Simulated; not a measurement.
# Cu2ZnSnS4, PBE: a self-consistent calculation at fixed positions

Program: an electronic-structure code (development build), plane waves with its own PAW datasets. The cell is strained, with displaced atoms. It was generated, and needn't be a real material.

## Input

Lengths are in Å, energies in eV and positions fractional. Keys for the starting density, mixing and convergence are left out.

```yaml
crystal:
  lattice:
    - [0.005424, 5.646808, 0.006675]
    - [5.580768, 0.005424, -0.019891]
    - [2.812952, 2.819452, -5.440242]
  atoms:
    - { symbol: Cu, position: [0.015291, 0.047033, 0.982886], spin: 1.0 }
    - { symbol: Cu, position: [0.735115, 0.278588, 0.487707], spin: 1.0 }
    - { symbol: Zn, position: [0.297867, 0.795877, 0.466369] }
    - { symbol: Sn, position: [0.482743, 0.46964, 0.015125] }
    - { symbol: S, position: [0.375071, 0.887902, 0.753536] }
    - { symbol: S, position: [0.119795, 0.137188, 0.267143] }
    - { symbol: S, position: [0.881997, 0.38238, 0.735497] }
    - { symbol: S, position: [0.63329, 0.62127, 0.253536] }
kpoints:
  mp_grid: { grid: [4, 4, 4], shift: [0.5, 0.0, 0.0] }
magnetization:
  spin_polarized: true
scf:
  occupations: { method: fermi_dirac, width: 0.0582 }
hamiltonian:
  pseudopotentials: { kind: paw }
  xc: pbe
basis:
  ecutwfc: 420
```

## Result

- Free energy: -26204.8040 eV per cell, -3275.6005 eV per atom (its zero depends on the PAW datasets)
- Energy extrapolated to zero smearing: -26204.8040 eV per cell
- Valence electrons: 88
- k-points at the start of the run: 32
- Spin: collinear, with every site's spin moment under 0.01 μB

Electrons near each atom are the smooth valence density's integral over a sphere (radii in Å: Cu 1.40, Zn 1.40, Sn 1.40, S 1.32). The spheres may overlap, only waves up to 11 Å⁻¹ are summed, and the values aren't ionic charges.

| Atom | Electrons |
|---|---|
| Cu 1 | 18.40 |
| Cu 2 | 18.65 |
| Zn 3 | 11.26 |
| Sn 4 | 12.41 |
| S 5 | 5.36 |
| S 6 | 5.52 |
| S 7 | 5.35 |
| S 8 | 5.44 |

Long-wave Fourier components of the smooth valence density, as its integral over the cell times exp(-iG·r), in electrons:

| h k l | d, Å | Re | Im |
|---|---|---|---|
| 0 0 1 | 5.434 | 0.12 | -2.67 |
| 1 0 0 | 5.016 | 1.81 | 4.51 |
| 1 0 1 | 5.006 | 9.67 | -6.74 |
| 0 1 1 | 4.979 | 6.74 | 3.64 |
| 0 1 0 | 4.950 | 5.15 | -14.4 |
| 1 1 1 | 3.973 | 0.10 | 1.51 |
| 1 -1 0 | 3.965 | 0.49 | -2.05 |
| 1 -1 -1 | 3.214 | 46.2 | 14.2 |
| 1 1 2 | 3.212 | 47.8 | 9.48 |
| 1 1 0 | 3.202 | 43.4 | -21.0 |
| 1 -1 1 | 3.193 | 45.3 | -1.70 |
| 1 0 -1 | 3.052 | 10.3 | -11.9 |
| 0 1 2 | 3.049 | 5.07 | -6.59 |
| 1 0 2 | 3.046 | 4.38 | 8.08 |

This state isn't known to be the ground state.
